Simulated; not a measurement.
# V2Cl2O2, HSE06: a self-consistent calculation at fixed positions

Program: an electronic-structure code (development build), plane waves with its own PAW datasets. The cell is strained, with displaced atoms. It was generated, and needn't be a real material.

## Input

Lengths are in Å, energies in eV and positions fractional. Keys for the starting density, mixing and convergence are left out.

```yaml
crystal:
  lattice:
    - [3.822416, 0.015443, -0.012221]
    - [0.013482, 3.313351, 0.011771]
    - [-0.025573, 0.028214, 7.926429]
  atoms:
    - { symbol: V, position: [0.986368, 0.512012, 0.095391], spin: 2.0 }
    - { symbol: V, position: [0.490889, 0.954302, 0.891433], spin: -2.0 }
    - { symbol: Cl, position: [0.980752, 0.935349, 0.345058] }
    - { symbol: Cl, position: [0.546992, 0.455693, 0.691737] }
    - { symbol: O, position: [0.987078, 0.045327, 0.977695] }
    - { symbol: O, position: [0.553506, 0.475333, 0.02025] }
kpoints:
  mp_grid: { grid: [5, 5, 3], shift: [0, 0, 0] }
magnetization:
  spin_polarized: true
scf:
  occupations: { method: fermi_dirac }
hamiltonian:
  pseudopotentials: { kind: paw }
  xc: hse06
basis:
  ecutwfc: 420
```

## Result

- Free energy: -9123.3820 eV per cell, -1520.5637 eV per atom (its zero depends on the PAW datasets)
- Energy extrapolated to zero smearing: -9123.3820 eV per cell
- Valence electrons: 52
- k-points at the start of the run: 38
- Spin: collinear
- Total spin moment of the cell: about 0.0 μB

Electrons near each atom are the smooth valence density's integral over a sphere (radii in Å: V 1.40, Cl 1.28, O 0.95). The spheres may overlap, only waves up to 11 Å⁻¹ are summed, and the values aren't ionic charges. The spin moments are the program's own, from other spheres that don't overlap.

| Atom | Electrons | Spin moment, μB |
|---|---|---|
| V 1 | 13.13 | 1.33 |
| V 2 | 12.75 | -1.44 |
| Cl 3 | 6.23 | 0.00 |
| Cl 4 | 6.35 | 0.00 |
| O 5 | 5.89 | 0.03 |
| O 6 | 5.93 | -0.02 |

Long-wave Fourier components of the smooth valence density, as its integral over the cell times exp(-iG·r), in electrons:

| h k l | d, Å | Re | Im |
|---|---|---|---|
| 0 0 1 | 7.926 | 24.6 | 1.47 |
| 0 0 2 | 3.963 | 10.2 | 1.96 |
| 1 0 0 | 3.822 | 0.40 | 4.27 |
| 1 0 -1 | 3.452 | -0.45 | 18.2 |
| 1 0 1 | 3.434 | -0.03 | -15.0 |
| 0 1 0 | 3.313 | -0.67 | 1.56 |
| 0 1 1 | 3.065 | -0.30 | 4.72 |
| 0 1 -1 | 3.049 | -2.56 | -4.85 |
| 1 0 -2 | 2.760 | 0.95 | 8.91 |
| 1 0 2 | 2.742 | 4.04 | -6.92 |
| 0 0 3 | 2.642 | 7.90 | -2.43 |
| 0 1 2 | 2.551 | -3.12 | 18.7 |
| 0 1 -2 | 2.533 | 2.39 | -20.3 |
| 1 1 0 | 2.514 | -1.35 | -2.79 |

This state isn't known to be the ground state. A hybrid can settle in a wrong state on a partly filled d or f shell, so these values are doubtful.
